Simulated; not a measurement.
# Yb2Ge4Al4, r2SCAN: a self-consistent calculation at fixed positions

Program: an electronic-structure code (development build), plane waves with its own PAW datasets. The cell matches entry 8101261 of the Crystallography Open Database, at 0.969 times its volume per atom.

## Input

Lengths are in Å, energies in eV and positions fractional. Keys for the starting density, mixing and convergence are left out.

```yaml
crystal:
  lattice:
    - [4.13587071, 0.0, 0.0]
    - [-4.13587071, 7.16353116, 0.0]
    - [0.0, 0.0, 6.98235609]
  atoms:
    - { symbol: Yb, position: [0.0, 0.0, 0.0] }
    - { symbol: Yb, position: [0.0, 0.5, 0.0] }
    - { symbol: Ge, position: [0.3333, 0.33335, 0.74154] }
    - { symbol: Ge, position: [0.3333, 0.83335, 0.74154] }
    - { symbol: Ge, position: [0.6667, 0.16665, 0.25846] }
    - { symbol: Ge, position: [0.6667, 0.66665, 0.25846] }
    - { symbol: Al, position: [0.3333, 0.33335, 0.368] }
    - { symbol: Al, position: [0.3333, 0.83335, 0.368] }
    - { symbol: Al, position: [0.6667, 0.16665, 0.632] }
    - { symbol: Al, position: [0.6667, 0.66665, 0.632] }
kpoints:
  mp_grid: { grid: [5, 3, 3], shift: [0.5, 0.5, 0.0] }
magnetization:
  spin_polarized: true
scf:
  occupations: { method: gaussian, width: 0.0133 }
hamiltonian:
  pseudopotentials: { kind: paw }
  xc: r2scan
basis:
  ecutwfc: 500
```

## Result

- Free energy: -46989.8976 eV per cell, -4698.9898 eV per atom (its zero depends on the PAW datasets)
- Energy extrapolated to zero smearing: -46989.8973 eV per cell
- Valence electrons: 116
- k-points at the start of the run: 23
- Spin: collinear, with every site's spin moment under 0.01 μB

Electrons near each atom are the smooth valence density's integral over a sphere (radii in Å: Yb 1.40, Ge 1.40, Al 1.40). The spheres may overlap, only waves up to 11 Å⁻¹ are summed, and the values aren't ionic charges.

| Atom | Electrons |
|---|---|
| Yb 1 | 22.06 |
| Yb 2 | 22.06 |
| Ge 3 | 13.31 |
| Ge 4 | 13.31 |
| Ge 5 | 13.31 |
| Ge 6 | 13.31 |
| Al 7 | 2.20 |
| Al 8 | 2.20 |
| Al 9 | 2.20 |
| Al 10 | 2.20 |

Long-wave Fourier components of the smooth valence density, as its integral over the cell times exp(-iG·r), in electrons:

| h k l | d, Å | Re | Im |
|---|---|---|---|
| 0 0 1 | 6.982 | 35.3 | 0.00 |
| 1 0 0 | 3.582 | 12.9 | 0.00 |
| 1 -2 0 | 3.582 | 12.8 | 0.00 |
| 0 2 0 | 3.582 | 12.9 | 0.00 |
| 0 0 2 | 3.491 | -6.78 | 0.00 |
| 1 0 1 | 3.187 | 69.4 | 0.00 |
| 1 0 -1 | 3.187 | 2.58 | 0.00 |
| 1 -2 1 | 3.187 | 2.60 | 0.00 |
| 1 -2 -1 | 3.187 | 69.4 | 0.00 |
| 0 2 1 | 3.187 | 2.58 | 0.00 |
| 0 2 -1 | 3.187 | 69.4 | 0.00 |
| 1 0 2 | 2.500 | 43.6 | 0.00 |
| 1 0 -2 | 2.500 | 49.2 | 0.00 |
| 1 -2 2 | 2.500 | 49.2 | 0.00 |

This state isn't known to be the ground state.
